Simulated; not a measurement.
# Dy, r2SCAN: a self-consistent calculation at fixed positions

Program: an electronic-structure code (development build), plane waves with its own PAW datasets. The cell is a known structure type with other elements put in, then strained and with its atoms displaced. It was generated, and needn't be a real material.

## Input

Lengths are in Å, energies in eV and positions fractional. Keys for the starting density, mixing and convergence are left out.

```yaml
crystal:
  lattice:
    - [-2.248496, 2.254805, 2.252415]
    - [2.195524, -2.169322, 2.11396]
    - [2.221669, 2.142495, -2.166932]
  atoms:
    - { symbol: Dy, position: [0.889226, 0.934343, 0.993835], spin: 5.0 }
kpoints:
  mp_grid: { grid: [6, 6, 6], shift: [0.5, 0.5, 0.0] }
magnetization:
  spin_polarized: true
scf:
  occupations: { method: gaussian, width: 0.1582 }
hamiltonian:
  pseudopotentials: { kind: paw }
  xc: r2scan
basis:
  ecutwfc: 500
```

## Result

- Free energy: -10618.0216 eV per cell, -10618.0216 eV per atom (its zero depends on the PAW datasets)
- Energy extrapolated to zero smearing: -10617.9839 eV per cell
- Valence electrons: 20
- k-points at the start of the run: 108
- Spin: collinear
- Total spin moment of the cell: about 4.7 μB

Electrons near each atom are the smooth valence density's integral over a sphere (radii in Å: Dy 1.40). The spheres may overlap, only waves up to 11 Å⁻¹ are summed, and the values aren't ionic charges. The spin moments are the program's own, from other spheres that don't overlap.

| Atom | Electrons | Spin moment, μB |
|---|---|---|
| Dy 1 | 17.69 | 4.60 |

Long-wave Fourier components of the smooth valence density, as its integral over the cell times exp(-iG·r), in electrons:

| h k l | d, Å | Re | Im |
|---|---|---|---|
| 1 0 0 | 3.158 | 9.97 | 8.33 |
| 1 0 -1 | 3.141 | 10.3 | 7.91 |
| 1 -1 0 | 3.133 | 12.4 | 3.62 |
| 0 0 1 | 3.097 | 12.8 | 0.50 |
| 0 1 0 | 3.067 | 11.7 | 5.12 |
| 0 1 -1 | 3.038 | 11.8 | 4.63 |
| 1 -1 -1 | 2.208 | 9.58 | 2.39 |
| 1 -1 1 | 2.197 | 9.31 | 3.11 |
| 1 1 -1 | 2.182 | 4.68 | 8.55 |
| 2 -1 0 | 1.832 | 4.34 | 6.47 |
| 2 -1 -1 | 1.832 | 4.59 | 6.30 |
| 2 0 -1 | 1.829 | 1.68 | 7.59 |
| 1 0 1 | 1.803 | 5.64 | 5.09 |
| 1 0 -2 | 1.793 | 6.14 | 4.37 |

A later search on this cell and these settings reached a state 3.7 meV per atom lower, so the state above isn't the ground state. An open f shell has many self-consistent states, and a run often ends in a higher one.
